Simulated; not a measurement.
# Er2K2S4, PBE +U: a self-consistent calculation at fixed positions

Program: an electronic-structure code (development build), plane waves with its own PAW datasets. The cell is a known structure type with other elements put in, at an estimated volume. It was generated, and needn't be a real material.

## Input

Lengths are in Å, energies in eV and positions fractional. Keys for the starting density, mixing and convergence are left out.

```yaml
crystal:
  lattice:
    - [8.10238252, 0.0, 0.0]
    - [-2.02559614, 3.50843732, 0.0]
    - [0.0, -2.33895416, 7.34834537]
  atoms:
    - { symbol: Er, position: [0.25, 0.0, 0.5], spin: 3.0 }
    - { symbol: Er, position: [0.75, 0.0, 0.5], spin: 3.0 }
    - { symbol: K, position: [0.0, 0.0, 0.0] }
    - { symbol: K, position: [0.5, 0.0, 0.0] }
    - { symbol: S, position: [0.11722, 0.46888, 0.70332] }
    - { symbol: S, position: [0.61722, 0.46888, 0.70332] }
    - { symbol: S, position: [0.38278, 0.53112, 0.29668] }
    - { symbol: S, position: [0.88278, 0.53112, 0.29668] }
kpoints:
  mp_grid: { grid: [3, 5, 3], shift: [0.0, 0.5, 0.0] }
magnetization:
  spin_polarized: true
scf:
  occupations: { method: fermi_dirac }
hamiltonian:
  pseudopotentials: { kind: paw }
  xc: pbe
  hubbard:
    projectors: all-electron-ortho-atomic
    sites: [{ species: Er, l: f, u: 7.38, j: 0.9 }]
basis:
  ecutwfc: 420
```

## Result

- Free energy: -30874.2842 eV per cell, -3859.2855 eV per atom (its zero depends on the PAW datasets)
- Energy extrapolated to zero smearing: -30874.2842 eV per cell
- Valence electrons: 86
- k-points at the start of the run: 23
- Spin: collinear
- Total spin moment of the cell: about 6.0 μB

Electrons near each atom are the smooth valence density's integral over a sphere (radii in Å: Er 1.40, K 1.40, S 1.32). The spheres may overlap, only waves up to 11 Å⁻¹ are summed, and the values aren't ionic charges. The spin moments are the program's own, from other spheres that don't overlap.

| Atom | Electrons | Spin moment, μB |
|---|---|---|
| Er 1 | 19.71 | 3.00 |
| Er 2 | 19.71 | 3.00 |
| K 3 | 7.86 | 0.00 |
| K 4 | 7.86 | 0.00 |
| S 5 | 5.38 | -0.01 |
| S 6 | 5.38 | -0.01 |
| S 7 | 5.38 | -0.01 |
| S 8 | 5.38 | -0.01 |

Long-wave Fourier components of the smooth valence density, as its integral over the cell times exp(-iG·r), in electrons:

| h k l | d, Å | Re | Im |
|---|---|---|---|
| 0 0 1 | 7.348 | -30.4 | 0.00 |
| 0 0 2 | 3.674 | 31.9 | 0.00 |
| 2 -1 0 | 3.465 | -18.4 | 0.00 |
| 0 1 -1 | 3.465 | -18.4 | 0.00 |
| 2 0 0 | 3.465 | -18.4 | 0.00 |
| 0 1 0 | 3.343 | 29.1 | 0.00 |
| 2 -1 1 | 3.343 | 29.1 | 0.00 |
| 2 0 -1 | 3.343 | 29.1 | 0.00 |
| 2 -1 -1 | 2.960 | 48.1 | 0.00 |
| 0 1 -2 | 2.960 | 48.1 | 0.00 |
| 2 0 1 | 2.960 | 48.1 | 0.00 |
| 0 1 1 | 2.745 | -13.4 | 0.00 |
| 2 -1 2 | 2.745 | -13.4 | 0.00 |
| 2 0 -2 | 2.745 | -13.4 | 0.00 |

This state isn't known to be the ground state. An open f shell has many self-consistent states, and a run often ends in a higher one.
